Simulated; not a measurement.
# Pd2S2, a composed functional: a self-consistent calculation at fixed positions

Program: an electronic-structure code (development build), plane waves with its own PAW datasets. The cell is a known structure type with other elements put in, at an estimated volume. It was generated, and needn't be a real material.

## Input

Lengths are in Å, energies in eV and positions fractional. Keys for the starting density, mixing and convergence are left out.

```yaml
crystal:
  lattice:
    - [3.976901, 0.0, 0.0]
    - [-1.98845, 3.4441, 0.0]
    - [0.0, 0.0, 6.433457]
  atoms:
    - { symbol: Pd, position: [0.33333, 0.66667, 0.0], spin: 1.0 }
    - { symbol: Pd, position: [0.66666, 0.33333, 0.5], spin: -1.0 }
    - { symbol: S, position: [0.33333, 0.66667, 0.385], spin: 0.0 }
    - { symbol: S, position: [0.66666, 0.33333, 0.885], spin: 0.0 }
kpoints:
  mp_grid: { grid: [5, 5, 3], shift: [0, 0, 0] }
magnetization:
  spin_polarized: true
scf:
  occupations: { method: fermi_dirac, width: 0.0481 }
hamiltonian:
  pseudopotentials: { kind: paw }
  xc:
    exchange: pbe
    correlation: pbe
    exx: [{ coeff: 0.17, omega: 0.807 }, { coeff: 0.125 }]
basis:
  ecutwfc: 420
```

## Result

- Free energy: -15753.1169 eV per cell, -3938.2792 eV per atom (its zero depends on the PAW datasets)
- Energy extrapolated to zero smearing: -15753.1112 eV per cell
- Valence electrons: 48
- k-points at the start of the run: 12
- Spin: collinear
- Total spin moment of the cell: about -0.7 μB

Electrons near each atom are the smooth valence density's integral over a sphere (radii in Å: Pd 1.40, S 1.32). The spheres may overlap, only waves up to 11 Å⁻¹ are summed, and the values aren't ionic charges. The spin moments are the program's own, from other spheres that don't overlap.

| Atom | Electrons | Spin moment, μB |
|---|---|---|
| Pd 1 | 17.24 | -0.18 |
| Pd 2 | 17.24 | -0.18 |
| S 3 | 5.30 | -0.11 |
| S 4 | 5.30 | -0.11 |

Long-wave Fourier components of the smooth valence density, as its integral over the cell times exp(-iG·r), in electrons:

| h k l | d, Å | Re | Im |
|---|---|---|---|
| 1 0 0 | 3.444 | -15.9 | 0.00 |
| 1 -1 0 | 3.444 | -15.9 | 0.00 |
| 0 1 0 | 3.444 | -15.9 | 0.00 |
| 0 0 2 | 3.217 | 25.1 | 5.65 |
| 1 0 1 | 3.036 | -2.97 | -16.9 |
| 1 0 -1 | 3.036 | 2.97 | -16.9 |
| 0 1 1 | 3.036 | 2.97 | 16.9 |
| 0 1 -1 | 3.036 | -2.97 | 16.9 |
| 1 -1 1 | 3.036 | 2.97 | 16.9 |
| 1 -1 -1 | 3.036 | -2.97 | 16.9 |
| 0 1 2 | 2.351 | -9.39 | -1.42 |
| 0 1 -2 | 2.351 | -9.39 | 1.42 |
| 1 0 2 | 2.351 | -9.39 | -1.42 |
| 1 0 -2 | 2.351 | -9.39 | 1.42 |

This state isn't known to be the ground state.
